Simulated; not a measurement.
# Si6Re3, a composed functional: a self-consistent calculation at fixed positions

Program: an electronic-structure code (development build), plane waves with its own PAW datasets. The cell is a slab in vacuum. It was generated, and needn't be a real material.

## Input

Lengths are in Å, energies in eV and positions fractional. Keys for the starting density, mixing and convergence are left out.

```yaml
crystal:
  lattice:
    - [3.205287, 0.0, 0.0]
    - [-1.614013, 4.235585, 0.0]
    - [0.0, 0.0, 24.8545243]
  atoms:
    - { symbol: Si, position: [0.423015, 0.845582, 0.38476006] }
    - { symbol: Si, position: [0.541857, 0.097826, 0.4969044] }
    - { symbol: Si, position: [0.710173, 0.43026, 0.61436464] }
    - { symbol: Si, position: [0.701072, 0.390637, 0.34199005] }
    - { symbol: Si, position: [0.834498, 0.666903, 0.45682269] }
    - { symbol: Si, position: [0.918422, 0.936003, 0.57926633] }
    - { symbol: Re, position: [0.079184, 0.236502, 0.41719658] }
    - { symbol: Re, position: [0.267078, 0.585751, 0.54478346] }
    - { symbol: Re, position: [0.370639, 0.81874, 0.65800995] }
kpoints:
  mp_grid: { grid: [6, 4, 1], shift: [0.5, 0.5, 0.0] }
magnetization:
  spin_polarized: false
scf:
  occupations: { method: fermi_dirac, width: 0.063 }
  lower_state_search: "off"
hamiltonian:
  pseudopotentials: { kind: paw }
  xc: { exchange: r2scan, correlation: pbe }
efield:
  axis: 3
  dipole_correction: true
basis:
  ecutwfc: 500
```

## Result

- Free energy: -36464.7796 eV per cell, -4051.6422 eV per atom (its zero depends on the PAW datasets)
- Energy extrapolated to zero smearing: -36464.7475 eV per cell
- Valence electrons: 69
- k-points at the start of the run: 12
- Spin: not polarised

Electrons near each atom are the smooth valence density's integral over a sphere (radii in Å: Si 1.40, Re 1.40). The spheres may overlap, only waves up to 11 Å⁻¹ are summed, and the values aren't ionic charges.

| Atom | Electrons |
|---|---|
| Si 1 | 3.78 |
| Si 2 | 3.71 |
| Si 3 | 3.92 |
| Si 4 | 3.28 |
| Si 5 | 3.81 |
| Si 6 | 4.18 |
| Re 7 | 14.06 |
| Re 8 | 14.12 |
| Re 9 | 13.48 |

Long-wave Fourier components of the smooth valence density, as the integral over the cell of the density times exp(-iG·r), in electrons:

| h k l | d, Å | Re | Im |
|---|---|---|---|
| 0 0 1 | 24.855 | -54.5 | 6.62 |
| 0 0 2 | 12.427 | 22.0 | -6.16 |
| 0 0 3 | 8.285 | 5.52 | -0.91 |
| 0 0 4 | 6.214 | -14.2 | 6.95 |
| 0 0 5 | 4.971 | 8.26 | -4.71 |
| 0 1 0 | 4.236 | -3.60 | 5.61 |
| 0 1 1 | 4.175 | -9.75 | -1.43 |
| 0 1 -1 | 4.175 | 19.1 | -3.70 |
| 0 0 6 | 4.142 | -1.58 | -5.54 |
| 0 1 2 | 4.009 | 12.6 | -1.99 |
| 0 1 -2 | 4.009 | -26.0 | -4.31 |
| 0 1 3 | 3.771 | -6.35 | -1.52 |
| 0 1 -3 | 3.771 | 21.0 | 11.2 |
| 0 0 7 | 3.551 | 2.64 | 16.3 |

This state isn't known to be the ground state.
